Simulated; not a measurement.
# NNb3Hg, a composed functional: a self-consistent calculation at fixed positions

Program: an electronic-structure code (development build), plane waves with its own PAW datasets. The cell is a known structure type with other elements put in, then strained and with its atoms displaced. It was generated, and needn't be a real material.

## Input

Lengths are in Å, energies in eV and positions fractional. Keys for the starting density, mixing and convergence are left out.

```yaml
crystal:
  lattice:
    - [4.372626, 0.054239, -0.026853]
    - [0.054239, 4.33261, -0.048102]
    - [-0.026853, -0.048102, 4.346594]
  atoms:
    - { symbol: "N", position: [0.502642, 0.529918, 0.484824] }
    - { symbol: Nb, position: [0.508307, 0.521372, 0.008973] }
    - { symbol: Nb, position: [0.977568, 0.502609, 0.51212] }
    - { symbol: Nb, position: [0.507054, 0.028782, 0.482685] }
    - { symbol: Hg, position: [0.006808, 0.001706, 0.977646] }
kpoints:
  mp_grid: { grid: [3, 3, 3], shift: [0, 0, 0] }
magnetization:
  spin_polarized: false
scf:
  occupations: { method: fermi_dirac }
hamiltonian:
  pseudopotentials: { kind: paw }
  xc: { preset: r2scan0, exx: 0.122 }
basis:
  ecutwfc: 500
```

## Result

The hybrid ran on the mesh above. Its free energy and density were then corrected to a 4×4×4 mesh, by adding the change that an r2SCAN run showed between the two meshes.

- Free energy: -27902.2655 eV per cell, -5580.4531 eV per atom (its zero depends on the PAW datasets)
- Valence electrons: 64
- k-points at the start of the run: 14
- Spin: not polarised

Electrons near each atom are the smooth valence density's integral over a sphere (radii in Å: N 1.02, Nb 1.40, Hg 1.40). The spheres may overlap, only waves up to 11 Å⁻¹ are summed, and the values aren't ionic charges.

| Atom | Electrons |
|---|---|
| N 1 | 5.15 |
| Nb 2 | 11.40 |
| Nb 3 | 11.39 |
| Nb 4 | 11.38 |
| Hg 5 | 18.79 |

Long-wave Fourier components of the smooth valence density, as its integral over the cell times exp(-iG·r), in electrons:

| h k l | d, Å | Re | Im |
|---|---|---|---|
| 1 0 0 | 4.371 | 2.31 | 1.65 |
| 0 0 1 | 4.346 | 2.33 | 0.99 |
| 0 1 0 | 4.331 | 2.40 | 0.29 |
| 1 1 0 | 3.115 | 9.34 | -2.04 |
| 0 1 -1 | 3.102 | 9.30 | 0.09 |
| 1 0 -1 | 3.100 | 9.14 | -5.40 |
| 1 0 1 | 3.064 | 9.20 | 2.27 |
| 1 -1 0 | 3.039 | 9.24 | -1.29 |
| 0 1 1 | 3.034 | 9.16 | 2.49 |
| 1 1 -1 | 2.562 | 23.7 | -2.61 |
| 1 1 1 | 2.503 | 23.3 | -0.42 |
| 1 -1 1 | 2.499 | 23.3 | 2.20 |
| 1 -1 -1 | 2.482 | 22.9 | 0.08 |
| 2 0 0 | 2.186 | 24.0 | -0.43 |

This state isn't known to be the ground state.
